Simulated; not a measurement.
# Al2Si2Na2, PBEsol: a self-consistent calculation at fixed positions

Program: an electronic-structure code (development build), plane waves with its own PAW datasets. The cell matches entry 7221265 of the Crystallography Open Database, at 0.980 times its volume per atom.

## Input

Lengths are in Å, energies in eV and positions fractional. Keys for the starting density, mixing and convergence are left out.

```yaml
crystal:
  lattice:
    - [4.107657, 0.0, 0.0]
    - [0.0, 4.107657, 0.0]
    - [0.0, 0.0, 7.330206]
  atoms:
    - { symbol: Al, position: [0.75, 0.25, 0.0] }
    - { symbol: Al, position: [0.25, 0.75, 0.0] }
    - { symbol: Si, position: [0.25, 0.25, 0.223] }
    - { symbol: Si, position: [0.75, 0.75, 0.777] }
    - { symbol: Na, position: [0.25, 0.25, 0.622] }
    - { symbol: Na, position: [0.75, 0.75, 0.378] }
kpoints:
  mp_grid: { grid: [5, 5, 3], shift: [0.5, 0.5, 0.5] }
magnetization:
  spin_polarized: false
scf:
  occupations: { method: cold, width: 0.026 }
  lower_state_search: "off"
hamiltonian:
  pseudopotentials: { kind: paw }
  xc: pbesol
basis:
  ecutwfc: 420
```

## Result

- Free energy: -5244.2998 eV per cell, -874.0500 eV per atom (its zero depends on the PAW datasets)
- Energy extrapolated to zero smearing: -5244.2998 eV per cell
- Valence electrons: 32
- k-points at the start of the run: 12
- Spin: not polarised

Electrons near each atom are the smooth valence density's integral over a sphere (radii in Å: Al 1.40, Si 1.40, Na 1.40). The spheres may overlap, only waves up to 11 Å⁻¹ are summed, and the values aren't ionic charges.

| Atom | Electrons |
|---|---|
| Al 1 | 2.09 |
| Al 2 | 2.09 |
| Si 3 | 3.28 |
| Si 4 | 3.28 |
| Na 5 | 8.30 |
| Na 6 | 8.30 |

Long-wave Fourier components of the smooth valence density, as its integral over the cell times exp(-iG·r), in electrons:

| h k l | d, Å | Re | Im |
|---|---|---|---|
| 0 0 1 | 7.330 | -6.34 | 0.00 |
| 0 0 2 | 3.665 | -0.95 | 0.00 |
| 0 1 1 | 3.583 | 6.48 | 0.00 |
| 0 1 -1 | 3.583 | -6.48 | 0.00 |
| 1 0 1 | 3.583 | 6.48 | 0.00 |
| 1 0 -1 | 3.583 | -6.48 | 0.00 |
| 1 1 0 | 2.905 | -14.3 | 0.00 |
| 1 -1 0 | 2.905 | 14.3 | 0.00 |
| 0 1 2 | 2.735 | -13.3 | 0.00 |
| 0 1 -2 | 2.735 | 13.3 | 0.00 |
| 1 0 2 | 2.735 | -13.3 | 0.00 |
| 1 0 -2 | 2.735 | 13.3 | 0.00 |
| 1 1 1 | 2.700 | 9.44 | 0.00 |
| 1 1 -1 | 2.700 | 9.44 | 0.00 |

This state isn't known to be the ground state.
